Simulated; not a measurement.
# K2Cu2Se7Ho4Te, a composed functional: a self-consistent calculation at fixed positions

Program: an electronic-structure code (development build), plane waves with its own PAW datasets. The cell is a crystal's, with a point defect. It was generated, and needn't be a real material.

## Input

Lengths are in Å, energies in eV and positions fractional. Keys for the starting density, mixing and convergence are left out.

```yaml
crystal:
  lattice:
    - [3.973053, -0.035807, -0.08209]
    - [2.047146, -6.816676, -0.109693]
    - [0.28453, -0.140548, -13.72163]
  atoms:
    - { symbol: K, position: [0.074673, 0.791934, 0.749774] }
    - { symbol: K, position: [0.884321, 0.232893, 0.235782] }
    - { symbol: Cu, position: [0.877166, 0.316193, 0.763078] }
    - { symbol: Cu, position: [0.154777, 0.685531, 0.261941] }
    - { symbol: Se, position: [0.233416, 0.490509, 0.38332] }
    - { symbol: Se, position: [0.751344, 0.510209, 0.893059] }
    - { symbol: Se, position: [0.777036, 0.527559, 0.604294] }
    - { symbol: Se, position: [0.292009, 0.49016, 0.11522] }
    - { symbol: Ho, position: [0.33999, 0.266753, 0.932395] }
    - { symbol: Ho, position: [0.635751, 0.766111, 0.447418] }
    - { symbol: Ho, position: [0.647392, 0.727079, 0.078099] }
    - { symbol: Ho, position: [0.330902, 0.260927, 0.567128] }
    - { symbol: Se, position: [0.450967, 0.13531, 0.75341] }
    - { symbol: Se, position: [0.568101, 0.849493, 0.25407] }
    - { symbol: Te, position: [0.980946, 0.982734, 0.000387] }
    - { symbol: Se, position: [0.011276, 0.996648, 0.495858] }
kpoints:
  mp_grid: { grid: [5, 3, 2], shift: [0.5, 0.0, 0.0] }
magnetization:
  spin_polarized: false
scf:
  occupations: { method: fermi_dirac }
  lower_state_search: standard
hamiltonian:
  pseudopotentials: { kind: paw }
  xc: { exchange: r2scan, correlation: pbe }
basis:
  ecutwfc: 500
```

## Result

- Free energy: -107011.8495 eV per cell, -6688.2406 eV per atom (its zero depends on the PAW datasets)
- Energy extrapolated to zero smearing: -107011.1678 eV per cell
- Valence electrons: 268
- k-points at the start of the run: 16
- Spin: not polarised

Electrons near each atom are the smooth valence density's integral over a sphere (radii in Å: K 1.40, Cu 1.40, Se 1.40, Ho 1.40, Te 1.40). The spheres may overlap, only waves up to 11 Å⁻¹ are summed, and the values aren't ionic charges.

| Atom | Electrons |
|---|---|
| K 1 | 7.88 |
| K 2 | 7.90 |
| Cu 3 | 18.91 |
| Cu 4 | 19.20 |
| Se 5 | 15.42 |
| Se 6 | 15.40 |
| Se 7 | 15.33 |
| Se 8 | 15.38 |
| Ho 9 | 19.09 |
| Ho 10 | 19.07 |
| Ho 11 | 19.18 |
| Ho 12 | 18.98 |
| Se 13 | 15.42 |
| Se 14 | 15.46 |
| Te 15 | 14.40 |
| Se 16 | 15.33 |

Long-wave Fourier components of the smooth valence density, as its integral over the cell times exp(-iG·r), in electrons:

| h k l | d, Å | Re | Im |
|---|---|---|---|
| 0 0 1 | 13.711 | -0.69 | -1.46 |
| 0 0 2 | 6.855 | 9.56 | 2.44 |
| 0 1 0 | 6.797 | -27.0 | 4.15 |
| 0 1 1 | 6.138 | 61.0 | -2.47 |
| 0 1 -1 | 6.042 | -71.7 | -7.55 |
| 0 1 2 | 4.875 | 12.6 | 3.31 |
| 0 1 -2 | 4.780 | 4.55 | 0.27 |
| 0 0 3 | 4.570 | -10.8 | 2.55 |
| 1 1 0 | 3.829 | -28.9 | -0.42 |
| 0 1 3 | 3.828 | 15.6 | -2.30 |
| 1 0 0 | 3.793 | -4.25 | -1.14 |
| 0 1 -3 | 3.758 | -19.4 | 11.1 |
| 1 1 1 | 3.732 | 30.6 | -7.76 |
| 1 0 1 | 3.688 | -24.2 | 11.0 |

This state isn't known to be the ground state.
